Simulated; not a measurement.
# Cd4Sb6S2, r2SCAN: a self-consistent calculation at fixed positions

Program: an electronic-structure code (development build), plane waves with its own PAW datasets. The cell is a known structure type with other elements put in, at an estimated volume, with no exact symmetry. It was generated, and needn't be a real material.

## Input

Lengths are in Å, energies in eV and positions fractional. Keys for the starting density, mixing and convergence are left out.

```yaml
crystal:
  lattice:
    - [4.3060024, 4.70943861, -0.02599157]
    - [4.31582948, -4.71811691, -0.06534221]
    - [1.42014778, -0.03257084, -7.81465715]
  atoms:
    - { symbol: Cd, position: [0.140728, 0.854888, 0.003118] }
    - { symbol: Cd, position: [0.847712, 0.142936, 0.504182] }
    - { symbol: Cd, position: [0.649793, 0.350153, 0.930798] }
    - { symbol: Cd, position: [0.343318, 0.638824, 0.429065] }
    - { symbol: Sb, position: [0.193415, 0.106226, 0.669822] }
    - { symbol: Sb, position: [0.105223, 0.191352, 0.180603] }
    - { symbol: Sb, position: [0.022338, 0.458136, 0.95495] }
    - { symbol: Sb, position: [0.455351, 0.035171, 0.460017] }
    - { symbol: Sb, position: [0.441336, 0.354919, 0.233752] }
    - { symbol: Sb, position: [0.337813, 0.440376, 0.747635] }
    - { symbol: S, position: [0.621776, 0.861844, 0.94757] }
    - { symbol: S, position: [0.86114, 0.61245, 0.445907] }
kpoints:
  mp_grid: { grid: [3, 3, 3], shift: [0.5, 0.0, 0.5] }
magnetization:
  spin_polarized: true
scf:
  occupations: { method: fermi_dirac }
hamiltonian:
  pseudopotentials: { kind: paw }
  xc: r2scan
basis:
  ecutwfc: 500
```

## Result

- Free energy: -73871.5893 eV per cell, -6155.9658 eV per atom (its zero depends on the PAW datasets)
- Energy extrapolated to zero smearing: -73871.4682 eV per cell
- Valence electrons: 182
- k-points at the start of the run: 14
- Spin: collinear
- Total spin moment of the cell: about 0.7 μB

Electrons near each atom are the smooth valence density's integral over a sphere (radii in Å: Cd 1.40, Sb 1.40, S 1.32). The spheres may overlap, only waves up to 11 Å⁻¹ are summed, and the values aren't ionic charges. The spin moments are the program's own, from other spheres that don't overlap.

| Atom | Electrons | Spin moment, μB |
|---|---|---|
| Cd 1 | 18.73 | 0.01 |
| Cd 2 | 18.77 | 0.01 |
| Cd 3 | 18.95 | 0.00 |
| Cd 4 | 18.87 | 0.00 |
| Sb 5 | 13.63 | 0.01 |
| Sb 6 | 13.55 | 0.01 |
| Sb 7 | 13.64 | 0.01 |
| Sb 8 | 13.64 | 0.01 |
| Sb 9 | 13.56 | 0.01 |
| Sb 10 | 13.57 | 0.01 |
| S 11 | 5.03 | 0.27 |
| S 12 | 5.03 | 0.22 |

Long-wave Fourier components of the smooth valence density, as its integral over the cell times exp(-iG·r), in electrons:

| h k l | d, Å | Re | Im |
|---|---|---|---|
| 0 0 1 | 7.799 | 0.35 | -0.04 |
| 0 1 0 | 6.301 | -5.52 | -34.7 |
| 1 0 0 | 6.298 | -2.93 | -33.4 |
| 0 1 1 | 5.294 | -16.1 | -2.51 |
| 1 0 1 | 5.260 | 14.7 | 5.58 |
| 1 -1 0 | 4.714 | 0.58 | -0.24 |
| 1 0 -1 | 4.605 | 21.1 | -2.37 |
| 0 1 -1 | 4.584 | -21.9 | 3.42 |
| 1 1 0 | 4.233 | 32.2 | 0.41 |
| 1 1 1 | 4.056 | 1.03 | -2.56 |
| 1 -1 -1 | 4.049 | -4.39 | -35.4 |
| 1 -1 1 | 4.020 | 5.65 | -38.2 |
| 0 0 2 | 3.900 | 41.3 | 18.4 |
| 0 1 2 | 3.557 | 1.18 | -3.69 |

This state isn't known to be the ground state.
